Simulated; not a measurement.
# ICa2NSmS2Rb, LDA +U: a self-consistent calculation at fixed positions

Program: an electronic-structure code (development build), plane waves with its own PAW datasets. The cell is a stack of two films. It was generated, and needn't be a real material.

## Input

Lengths are in Å, energies in eV and positions fractional. Keys for the starting density, mixing and convergence are left out.

```yaml
crystal:
  lattice:
    - [3.963816, -0.055946, -0.02298]
    - [-2.088237, 7.619535, -0.161636]
    - [-0.042613, -0.168917, 7.370623]
  atoms:
    - { symbol: I, position: [0.271496, 0.376814, 0.377567] }
    - { symbol: Ca, position: [0.110928, 0.092144, 0.044757] }
    - { symbol: Ca, position: [0.937395, 0.714688, 0.283042] }
    - { symbol: "N", position: [0.525919, 0.907479, 0.162603] }
    - { symbol: Sm, position: [0.049785, 0.524617, 0.755381], spin: 5.0 }
    - { symbol: S, position: [0.630534, 0.741565, 0.62724] }
    - { symbol: S, position: [0.42966, 0.313466, 0.900541] }
    - { symbol: Rb, position: [0.284912, 0.059877, 0.502776] }
kpoints:
  mp_grid: { grid: [5, 3, 3], shift: [0.0, 0.0, 0.5] }
magnetization:
  spin_polarized: true
scf:
  occupations: { method: gaussian, width: 0.0756 }
hamiltonian:
  pseudopotentials: { kind: paw }
  xc: lda
  hubbard:
    projectors: all-electron-ortho-atomic
    sites: [{ species: Sm, l: f, u_eff: 7.35 }]
basis:
  ecutwfc: 420
```

## Result

- Free energy: -24238.5932 eV per cell, -3029.8242 eV per atom (its zero depends on the PAW datasets)
- Energy extrapolated to zero smearing: -24238.5904 eV per cell
- Valence electrons: 79
- k-points at the start of the run: 23
- Spin: collinear
- Total spin moment of the cell: about 5.0 μB

Electrons near each atom are the smooth valence density's integral over a sphere (radii in Å: I 1.40, Ca 1.40, N 1.02, Sm 1.40, S 1.32, Rb 1.40). The spheres may overlap, only waves up to 11 Å⁻¹ are summed, and the values aren't ionic charges. The spin moments are the program's own, from other spheres that don't overlap.

| Atom | Electrons | Spin moment, μB |
|---|---|---|
| I 1 | 15.24 | -0.01 |
| Ca 2 | 8.77 | 0.00 |
| Ca 3 | 8.41 | 0.01 |
| N 4 | 4.45 | -0.63 |
| Sm 5 | 13.88 | 5.71 |
| S 6 | 5.32 | -0.11 |
| S 7 | 5.51 | -0.04 |
| Rb 8 | 7.58 | -0.01 |

Eigenvalues of the Hubbard occupation matrices (spin up; spin down):

- Sm 5 4f: 0.01 0.91 0.99 0.99 0.99 0.99 0.99; 0.00 0.00 0.00 0.00 0.00 0.00 0.01

Long-wave Fourier components of the smooth valence density, as its integral over the cell times exp(-iG·r), in electrons:

| h k l | d, Å | Re | Im |
|---|---|---|---|
| 0 1 0 | 7.583 | -10.8 | -4.65 |
| 0 0 1 | 7.364 | -8.50 | -4.61 |
| 0 1 -1 | 5.409 | 9.27 | 8.44 |
| 0 1 1 | 5.166 | 6.84 | -11.9 |
| 1 -1 0 | 3.861 | 10.5 | -0.78 |
| 1 0 0 | 3.807 | 8.47 | -20.5 |
| 0 2 0 | 3.792 | 6.19 | 2.40 |
| 0 0 2 | 3.682 | -6.17 | 7.67 |
| 0 2 -1 | 3.436 | -7.29 | -14.9 |
| 1 -1 -1 | 3.420 | -2.17 | 11.6 |
| 1 -1 1 | 3.419 | -3.73 | -14.4 |
| 1 0 -1 | 3.415 | 6.74 | 2.45 |
| 0 1 -2 | 3.374 | 6.19 | 2.16 |
| 1 0 1 | 3.350 | -0.80 | 9.07 |

This state isn't known to be the ground state. An open f shell has many self-consistent states, and a run often ends in a higher one.
